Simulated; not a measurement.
# AsNdHf, PBE: a self-consistent calculation at fixed positions

Program: an electronic-structure code (development build), plane waves with its own PAW datasets. The cell is a known structure type with other elements put in, then strained and with its atoms displaced. It was generated, and needn't be a real material.

## Input

Lengths are in Å, energies in eV and positions fractional. Keys for the starting density, mixing and convergence are left out.

```yaml
crystal:
  lattice:
    - [2.057848, 3.613323, 0.002189]
    - [-2.206699, 3.699262, 0.008927]
    - [-0.010925, 0.010407, 7.029406]
  atoms:
    - { symbol: As, position: [0.256277, 0.316259, 0.238368] }
    - { symbol: Nd, position: [0.240927, 0.3868, 0.665741], spin: -0.31 }
    - { symbol: Hf, position: [0.036384, 0.947446, 0.997669] }
kpoints:
  mp_grid: { grid: [5, 5, 3], shift: [0.0, 0.0, 0.5] }
magnetization:
  spin_polarized: true
scf:
  occupations: { method: gaussian, width: 0.1723 }
  lower_state_search: "off"
hamiltonian:
  pseudopotentials: { kind: paw }
  xc: pbe
basis:
  ecutwfc: 420
```

## Result

- Free energy: -27907.7462 eV per cell, -9302.5821 eV per atom (its zero depends on the PAW datasets)
- Valence electrons: 55
- Spin: collinear
- Total spin moment of the cell: about -4.4 μB

Electrons near each atom are the smooth valence density's integral over a sphere (radii in Å: As 1.40, Nd 1.40, Hf 1.40). The spheres may overlap, only waves up to 11 Å⁻¹ are summed, and the values aren't ionic charges. The spin moments are the program's own, from other spheres that don't overlap.

| Atom | Electrons | Spin moment, μB |
|---|---|---|
| As 1 | 13.95 | 0.02 |
| Nd 2 | 11.53 | -3.55 |
| Hf 3 | 23.65 | -0.23 |

Long-wave Fourier components of the smooth valence density, as its integral over the cell times exp(-iG·r), in electrons:

| h k l | d, Å | Re | Im |
|---|---|---|---|
| 0 0 1 | 7.029 | 18.8 | -3.23 |
| 0 1 0 | 3.748 | 7.62 | -9.51 |
| 1 1 0 | 3.654 | 3.47 | 12.7 |
| 1 0 0 | 3.618 | 18.8 | -23.6 |
| 0 0 2 | 3.515 | 3.82 | -7.72 |
| 0 1 1 | 3.313 | 14.1 | 7.51 |
| 0 1 -1 | 3.302 | 25.5 | 7.87 |
| 1 1 1 | 3.246 | 20.0 | 4.94 |
| 1 1 -1 | 3.238 | 19.7 | -5.98 |
| 1 0 -1 | 3.219 | 21.6 | -2.24 |
| 1 0 1 | 3.216 | 13.0 | -0.17 |
| 0 1 2 | 2.569 | 15.7 | 19.2 |
| 0 1 -2 | 2.558 | 24.5 | 10.2 |
| 1 1 2 | 2.537 | 28.6 | 0.74 |

This state isn't known to be the ground state. An open f shell has many self-consistent states, and a run often ends in a higher one.
